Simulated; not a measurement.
# SiAg3, a composed functional: a self-consistent calculation at fixed positions

Program: an electronic-structure code (development build), plane waves with its own PAW datasets. The cell is a known structure type with other elements put in, then strained and with its atoms displaced. It was generated, and needn't be a real material.

## Input

Lengths are in Å, energies in eV and positions fractional. Keys for the starting density, mixing and convergence are left out.

```yaml
crystal:
  lattice:
    - [2.749169, -0.022426, -0.001106]
    - [-0.035994, 4.570739, -0.023837]
    - [-0.001918, -0.025742, 4.799215]
  atoms:
    - { symbol: Si, position: [0.031671, 0.998799, 0.985332] }
    - { symbol: Ag, position: [0.480409, 0.952636, 0.423915] }
    - { symbol: Ag, position: [0.929713, 0.51161, 0.669951] }
    - { symbol: Ag, position: [0.548996, 0.526723, 0.146596] }
kpoints:
  mp_grid: { grid: [7, 4, 4], shift: [0.0, 0.0, 0.5] }
magnetization:
  spin_polarized: false
scf:
  occupations: { method: fermi_dirac }
  lower_state_search: "off"
hamiltonian:
  pseudopotentials: { kind: paw }
  xc: { exchange: { pbe: 0.71, rpw86: 0.29 }, correlation: pbe }
basis:
  ecutwfc: 420
```

## Result

- Free energy: -23448.5281 eV per cell, -5862.1320 eV per atom (its zero depends on the PAW datasets)
- Energy extrapolated to zero smearing: -23448.5048 eV per cell
- Valence electrons: 61
- k-points at the start of the run: 56
- Spin: not polarised

Electrons near each atom are the smooth valence density's integral over a sphere (radii in Å: Si 1.40, Ag 1.40). The spheres may overlap, only waves up to 11 Å⁻¹ are summed, and the values aren't ionic charges.

| Atom | Electrons |
|---|---|
| Si 1 | 3.38 |
| Ag 2 | 18.47 |
| Ag 3 | 18.34 |
| Ag 4 | 18.50 |

Long-wave Fourier components of the smooth valence density, as its integral over the cell times exp(-iG·r), in electrons:

| h k l | d, Å | Re | Im |
|---|---|---|---|
| 0 0 1 | 4.799 | -9.83 | -5.84 |
| 0 1 0 | 4.570 | -13.9 | 8.40 |
| 0 1 -1 | 3.327 | -14.4 | 4.41 |
| 0 1 1 | 3.292 | -8.86 | -9.59 |
| 1 0 0 | 2.749 | -11.5 | 7.00 |
| 0 0 2 | 2.400 | -2.03 | -10.2 |
| 1 0 -1 | 2.386 | 0.97 | -19.9 |
| 1 0 1 | 2.384 | -2.95 | 21.6 |
| 1 -1 0 | 2.373 | -8.48 | -4.77 |
| 1 1 0 | 2.339 | -9.33 | -12.5 |
| 0 2 0 | 2.285 | 27.4 | 0.83 |
| 0 1 -2 | 2.134 | 12.5 | -22.6 |
| 1 -1 1 | 2.131 | 20.9 | -9.95 |
| 1 -1 -1 | 2.123 | 13.5 | 9.82 |

This state isn't known to be the ground state.
